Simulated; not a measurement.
# Sr2PdCl4, B3LYP: a self-consistent calculation at fixed positions

Program: an electronic-structure code (development build), plane waves with its own PAW datasets. The cell is a known structure type with other elements put in, then strained and with its atoms displaced. It was generated, and needn't be a real material.

## Input

Lengths are in Å, energies in eV and positions fractional. Keys for the starting density, mixing and convergence are left out.

```yaml
crystal:
  lattice:
    - [7.420913, 0.098693, -0.038022]
    - [0.098693, 7.198502, -0.081277]
    - [-0.023991, -0.051284, 4.455112]
  atoms:
    - { symbol: Sr, position: [0.990496, 0.497795, 0.495963] }
    - { symbol: Sr, position: [0.510056, 0.003987, 0.49244] }
    - { symbol: Pd, position: [0.000829, 0.000564, 0.000621] }
    - { symbol: Cl, position: [0.234365, 0.215604, 0.027359] }
    - { symbol: Cl, position: [0.761875, 0.222644, 0.993817] }
    - { symbol: Cl, position: [0.789272, 0.783355, 0.000805] }
    - { symbol: Cl, position: [0.22379, 0.785689, 0.002607] }
kpoints:
  mp_grid: { grid: [1, 2, 2], shift: [0, 0, 0] }
magnetization:
  spin_polarized: false
scf:
  occupations: { method: gaussian, width: 0.0545 }
hamiltonian:
  pseudopotentials: { kind: paw }
  xc: b3lyp
basis:
  ecutwfc: 420
```

## Result

The hybrid ran on the mesh above. Its free energy and density were then corrected to a 3×3×4 mesh, by adding the change that a BLYP run showed between the two meshes.

- Free energy: -18446.7030 eV per cell, -2635.2433 eV per atom (its zero depends on the PAW datasets)
- Valence electrons: 66
- k-points at the start of the run: 4
- Spin: not polarised

Electrons near each atom are the smooth valence density's integral over a sphere (radii in Å: Sr 1.40, Pd 1.40, Cl 1.28). The spheres may overlap, only waves up to 11 Å⁻¹ are summed, and the values aren't ionic charges.

| Atom | Electrons |
|---|---|
| Sr 1 | 7.81 |
| Sr 2 | 7.83 |
| Pd 3 | 17.70 |
| Cl 4 | 6.28 |
| Cl 5 | 6.28 |
| Cl 6 | 6.34 |
| Cl 7 | 6.33 |

Long-wave Fourier components of the smooth valence density, as its integral over the cell times exp(-iG·r), in electrons:

| h k l | d, Å | Re | Im |
|---|---|---|---|
| 1 0 0 | 7.419 | 20.3 | 0.80 |
| 0 1 0 | 7.195 | 21.7 | -0.42 |
| 1 1 0 | 5.236 | 2.40 | 0.93 |
| 1 -1 0 | 5.097 | 2.17 | -1.71 |
| 0 0 1 | 4.454 | 22.8 | -1.35 |
| 1 0 -1 | 3.836 | 17.2 | -0.79 |
| 0 1 -1 | 3.826 | 17.8 | 0.55 |
| 1 0 1 | 3.802 | 15.1 | -0.78 |
| 0 1 1 | 3.749 | 16.6 | -0.12 |
| 2 0 0 | 3.709 | 7.42 | 0.31 |
| 0 2 0 | 3.598 | 8.06 | 0.11 |
| 1 1 -1 | 3.433 | 24.2 | -0.64 |
| 1 -1 1 | 3.369 | 23.2 | -1.65 |
| 1 1 1 | 3.354 | 23.3 | 1.66 |

This state isn't known to be the ground state.
